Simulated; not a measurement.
# Cd4Dy3Sn4, PBE: a self-consistent calculation at fixed positions

Program: an electronic-structure code (development build), plane waves with its own PAW datasets. The cell is a known structure type with other elements put in, then strained and with its atoms displaced. It was generated, and needn't be a real material.

## Input

Lengths are in Å, energies in eV and positions fractional. Keys for the starting density, mixing and convergence are left out.

```yaml
crystal:
  lattice:
    - [-0.02267, 0.121372, 4.769125]
    - [0.034681, -7.62253, -0.192389]
    - [7.723698, 3.714252, -2.326008]
  atoms:
    - { symbol: Cd, position: [0.33257, 0.145101, 0.654971] }
    - { symbol: Cd, position: [0.693207, 0.854304, 0.330971] }
    - { symbol: Cd, position: [0.336689, 0.506804, 0.655879] }
    - { symbol: Cd, position: [0.641055, 0.452908, 0.328945] }
    - { symbol: Dy, position: [0.141182, 0.147296, 0.250437] }
    - { symbol: Dy, position: [0.846636, 0.868086, 0.73237] }
    - { symbol: Sn, position: [0.246276, 0.701598, 0.412786] }
    - { symbol: Sn, position: [0.745447, 0.28164, 0.551189] }
    - { symbol: Dy, position: [0.024899, 0.507504, 0.004476] }
    - { symbol: Sn, position: [0.535236, 0.814866, 0.01343] }
    - { symbol: Sn, position: [0.496015, 0.188754, 0.999809] }
kpoints:
  mp_grid: { grid: [4, 3, 3], shift: [0.0, 0.0, 0.0] }
magnetization:
  spin_polarized: false
scf:
  occupations: { method: fermi_dirac }
  lower_state_search: "off"
hamiltonian:
  pseudopotentials: { kind: paw }
  xc: pbe
basis:
  ecutwfc: 420
```

## Result

- Free energy: -88923.7392 eV per cell, -8083.9763 eV per atom (its zero depends on the PAW datasets)
- Energy extrapolated to zero smearing: -88922.5182 eV per cell
- Valence electrons: 196
- k-points at the start of the run: 19
- Spin: not polarised

Electrons near each atom are the smooth valence density's integral over a sphere (radii in Å: Cd 1.40, Dy 1.40, Sn 1.40). The spheres may overlap, only waves up to 11 Å⁻¹ are summed, and the values aren't ionic charges.

| Atom | Electrons |
|---|---|
| Cd 1 | 18.85 |
| Cd 2 | 18.89 |
| Cd 3 | 18.86 |
| Cd 4 | 18.95 |
| Dy 5 | 17.90 |
| Dy 6 | 17.83 |
| Sn 7 | 12.37 |
| Sn 8 | 12.42 |
| Dy 9 | 17.83 |
| Sn 10 | 12.38 |
| Sn 11 | 12.38 |

Long-wave Fourier components of the smooth valence density, as its integral over the cell times exp(-iG·r), in electrons:

| h k l | d, Å | Re | Im |
|---|---|---|---|
| 0 0 1 | 7.729 | -20.1 | -6.09 |
| 0 1 0 | 6.855 | -5.03 | -5.21 |
| 0 1 -1 | 6.807 | -0.27 | 1.62 |
| 1 0 -1 | 4.565 | -3.59 | 0.01 |
| 1 0 0 | 4.541 | -19.6 | 0.11 |
| 0 1 1 | 4.285 | 4.72 | 5.32 |
| 0 1 -2 | 4.250 | 4.77 | 0.82 |
| 1 -1 0 | 4.134 | 18.1 | 3.36 |
| 1 1 -1 | 3.950 | 3.40 | 1.87 |
| 0 0 2 | 3.865 | -10.6 | -5.40 |
| 0 2 -1 | 3.808 | 3.90 | -9.80 |
| 1 -1 -1 | 3.665 | -19.2 | 1.46 |
| 1 -1 1 | 3.626 | -17.2 | 3.35 |
| 1 1 -2 | 3.522 | -13.0 | -6.33 |

This state isn't known to be the ground state.
